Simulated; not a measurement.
# Pd2Sr2Sb2, r2SCAN: a self-consistent calculation at fixed positions

Program: an electronic-structure code (development build), plane waves with its own PAW datasets. The cell is a known structure type with other elements put in, then strained and with its atoms displaced. It was generated, and needn't be a real material.

## Input

Lengths are in Å, energies in eV and positions fractional. Keys for the starting density, mixing and convergence are left out.

```yaml
crystal:
  lattice:
    - [2.312961, 4.02633, -0.020724]
    - [-2.327987, 4.035005, -0.017169]
    - [-0.006617, -0.040721, 8.652561]
  atoms:
    - { symbol: Pd, position: [0.003504, 0.998966, 0.00014] }
    - { symbol: Pd, position: [0.004105, 0.99953, 0.499899] }
    - { symbol: Sr, position: [0.338374, 0.327751, 0.256563] }
    - { symbol: Sr, position: [0.669862, 0.658569, 0.744972] }
    - { symbol: Sb, position: [0.314014, 0.343612, 0.750804] }
    - { symbol: Sb, position: [0.667041, 0.663107, 0.246649] }
kpoints:
  mp_grid: { grid: [5, 5, 2], shift: [0.5, 0.0, 0.5] }
magnetization:
  spin_polarized: false
scf:
  occupations: { method: gaussian, width: 0.0179 }
  lower_state_search: "off"
hamiltonian:
  pseudopotentials: { kind: paw }
  xc: r2scan
basis:
  ecutwfc: 500
```

## Result

- Free energy: -34076.6832 eV per cell, -5679.4472 eV per atom (its zero depends on the PAW datasets)
- Energy extrapolated to zero smearing: -34076.6832 eV per cell
- Valence electrons: 86
- k-points at the start of the run: 25
- Spin: not polarised

Electrons near each atom are the smooth valence density's integral over a sphere (radii in Å: Pd 1.40, Sr 1.40, Sb 1.40). The spheres may overlap, only waves up to 11 Å⁻¹ are summed, and the values aren't ionic charges.

| Atom | Electrons |
|---|---|
| Pd 1 | 17.00 |
| Pd 2 | 17.03 |
| Sr 3 | 8.34 |
| Sr 4 | 8.35 |
| Sb 5 | 13.32 |
| Sb 6 | 13.31 |

Long-wave Fourier components of the smooth valence density, as its integral over the cell times exp(-iG·r), in electrons:

| h k l | d, Å | Re | Im |
|---|---|---|---|
| 0 0 1 | 8.652 | -0.28 | -0.02 |
| 0 0 2 | 4.326 | -6.87 | -0.25 |
| 1 1 0 | 4.030 | 10.9 | -1.08 |
| 0 1 0 | 4.029 | 10.2 | 0.11 |
| 1 0 0 | 4.016 | 12.2 | -1.09 |
| 1 1 -1 | 3.667 | 7.88 | 0.44 |
| 0 1 -1 | 3.657 | -7.61 | 1.06 |
| 1 0 -1 | 3.651 | -8.62 | -1.10 |
| 0 1 1 | 3.647 | 7.73 | -0.57 |
| 1 1 1 | 3.640 | -7.73 | -0.62 |
| 1 0 1 | 3.634 | 8.76 | 1.56 |
| 1 1 -2 | 2.963 | 37.6 | -0.10 |
| 0 1 -2 | 2.953 | 36.1 | -0.01 |
| 1 0 -2 | 2.952 | 34.4 | -0.29 |

This state isn't known to be the ground state.
